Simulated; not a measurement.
# Sr2Cu2O4, PBE +U: a self-consistent calculation at fixed positions

Program: an electronic-structure code (development build), plane waves with its own PAW datasets. The cell is strained, with displaced atoms. It was generated, and needn't be a real material.

## Input

Lengths are in Å, energies in eV and positions fractional. Keys for the starting density, mixing and convergence are left out.

```yaml
crystal:
  lattice:
    - [3.563148, -0.012071, 0.012575]
    - [1.809215, -8.254087, 0.021991]
    - [-0.01383, 0.007543, -3.967917]
  atoms:
    - { symbol: Sr, position: [0.300296, 0.300924, 0.745337] }
    - { symbol: Sr, position: [0.656561, 0.643691, 0.278021] }
    - { symbol: Cu, position: [0.118772, 0.868859, 0.741315], spin: 1.0 }
    - { symbol: Cu, position: [0.938313, 0.130148, 0.207934], spin: 1.0 }
    - { symbol: O, position: [0.972088, 0.10047, 0.800829] }
    - { symbol: O, position: [0.037818, 0.873862, 0.223374] }
    - { symbol: O, position: [0.23799, 0.652769, 0.782653] }
    - { symbol: O, position: [0.809451, 0.359027, 0.249712] }
kpoints:
  mp_grid: { grid: [5, 3, 5], shift: [0.0, 0.0, 0.0] }
magnetization:
  spin_polarized: true
scf:
  occupations: { method: fermi_dirac }
hamiltonian:
  pseudopotentials: { kind: paw }
  xc: pbe
  hubbard:
    projectors: all-electron-ortho-atomic
    sites: [{ species: Cu, l: d, u_eff: 6.56 }]
basis:
  ecutwfc: 420
```

## Result

- Free energy: -22607.6202 eV per cell, -2825.9525 eV per atom (its zero depends on the PAW datasets)
- Energy extrapolated to zero smearing: -22607.6067 eV per cell
- Valence electrons: 82
- k-points at the start of the run: 38
- Spin: collinear
- Total spin moment of the cell: about 0.4 μB

Electrons near each atom are the smooth valence density's integral over a sphere (radii in Å: Sr 1.40, Cu 1.40, O 0.95). The spheres may overlap, only waves up to 11 Å⁻¹ are summed, and the values aren't ionic charges. The spin moments are the program's own, from other spheres that don't overlap.

| Atom | Electrons | Spin moment, μB |
|---|---|---|
| Sr 1 | 8.15 | 0.00 |
| Sr 2 | 8.18 | 0.01 |
| Cu 3 | 19.34 | -0.25 |
| Cu 4 | 19.72 | 0.37 |
| O 5 | 5.83 | 0.11 |
| O 6 | 5.59 | 0.04 |
| O 7 | 5.66 | -0.02 |
| O 8 | 5.64 | 0.08 |

Long-wave Fourier components of the smooth valence density, as its integral over the cell times exp(-iG·r), in electrons:

| h k l | d, Å | Re | Im |
|---|---|---|---|
| 0 1 0 | 8.248 | 18.3 | -0.34 |
| 0 2 0 | 4.124 | -10.2 | -1.96 |
| 0 0 1 | 3.968 | 5.61 | 0.26 |
| 0 1 -1 | 3.581 | 18.3 | -6.39 |
| 0 1 1 | 3.570 | -10.1 | -1.04 |
| 1 1 0 | 3.487 | 38.0 | -8.01 |
| 1 0 0 | 3.478 | 32.5 | -5.83 |
| 1 2 0 | 2.999 | 15.9 | 4.27 |
| 1 -1 0 | 2.981 | 11.6 | -0.91 |
| 0 2 -1 | 2.865 | 18.2 | -3.22 |
| 0 2 1 | 2.854 | -17.7 | -7.23 |
| 0 3 0 | 2.749 | -10.9 | 2.00 |
| 1 1 -1 | 2.630 | 20.0 | -1.49 |
| 1 0 -1 | 2.623 | -22.2 | 3.18 |

This state isn't known to be the ground state.
